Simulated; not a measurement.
# Sb8C2, PBE0: a self-consistent calculation at fixed positions

Program: an electronic-structure code (development build), plane waves with its own PAW datasets. The cell is a known structure type with other elements put in, at an estimated volume. It was generated, and needn't be a real material.

## Input

Lengths are in Å, energies in eV and positions fractional. Keys for the starting density, mixing and convergence are left out.

```yaml
crystal:
  lattice:
    - [0.0, 5.862238, 0.0]
    - [5.723146, -2.931119, 0.0]
    - [0.151848, 2.931119, -9.894631]
  atoms:
    - { symbol: Sb, position: [0.107, 0.816, 0.606] }
    - { symbol: Sb, position: [0.897, 0.684, 0.894] }
    - { symbol: Sb, position: [0.893, 0.184, 0.394] }
    - { symbol: Sb, position: [0.103, 0.316, 0.106] }
    - { symbol: C, position: [0.178, 0.25, 0.25] }
    - { symbol: C, position: [0.822, 0.75, 0.75] }
    - { symbol: Sb, position: [0.461, 0.498, 0.286] }
    - { symbol: Sb, position: [0.249, 0.002, 0.214] }
    - { symbol: Sb, position: [0.539, 0.502, 0.714] }
    - { symbol: Sb, position: [0.751, 0.998, 0.786] }
kpoints:
  mp_grid: { grid: [2, 2, 1], shift: [0, 0, 0] }
magnetization:
  spin_polarized: false
scf:
  occupations: { method: cold, width: 0.0134 }
hamiltonian:
  pseudopotentials: { kind: paw }
  xc: pbe0
basis:
  ecutwfc: 420
```

## Result

The hybrid ran on the mesh above. Its free energy and density were then corrected to a 4×3×2 mesh, by adding the change that a PBE run showed between the two meshes.

- Free energy: -52382.1799 eV per cell, -5238.2180 eV per atom (its zero depends on the PAW datasets)
- Valence electrons: 128
- k-points at the start of the run: 4
- Spin: not polarised

Electrons near each atom are the smooth valence density's integral over a sphere (radii in Å: Sb 1.40, C 1.06). The spheres may overlap, only waves up to 11 Å⁻¹ are summed, and the values aren't ionic charges.

| Atom | Electrons |
|---|---|
| Sb 1 | 13.44 |
| Sb 2 | 13.44 |
| Sb 3 | 13.44 |
| Sb 4 | 13.44 |
| C 5 | 5.16 |
| C 6 | 5.16 |
| Sb 7 | 13.47 |
| Sb 8 | 13.47 |
| Sb 9 | 13.47 |
| Sb 10 | 13.47 |

Long-wave Fourier components of the smooth valence density, as its integral over the cell times exp(-iG·r), in electrons:

| h k l | d, Å | Re | Im |
|---|---|---|---|
| 1 0 1 | 5.054 | -29.2 | 0.00 |
| 1 -1 0 | 5.054 | 29.2 | 0.00 |
| 1 0 0 | 5.037 | 17.8 | 0.00 |
| 1 -1 1 | 5.037 | 17.7 | 0.00 |
| 0 1 1 | 4.987 | -38.6 | 0.00 |
| 0 0 2 | 4.947 | -38.3 | 0.00 |
| 0 1 -1 | 4.921 | 29.7 | 0.00 |
| 1 0 2 | 4.106 | -8.83 | 0.00 |
| 1 -1 -1 | 4.106 | -8.84 | 0.00 |
| 1 0 -1 | 4.078 | 36.5 | 0.00 |
| 1 -1 2 | 4.078 | -36.5 | 0.00 |
| 1 -1 -2 | 3.164 | -11.5 | 0.00 |
| 1 0 3 | 3.164 | 11.5 | 0.00 |
| 1 1 1 | 3.163 | -55.9 | 0.00 |

This state isn't known to be the ground state.
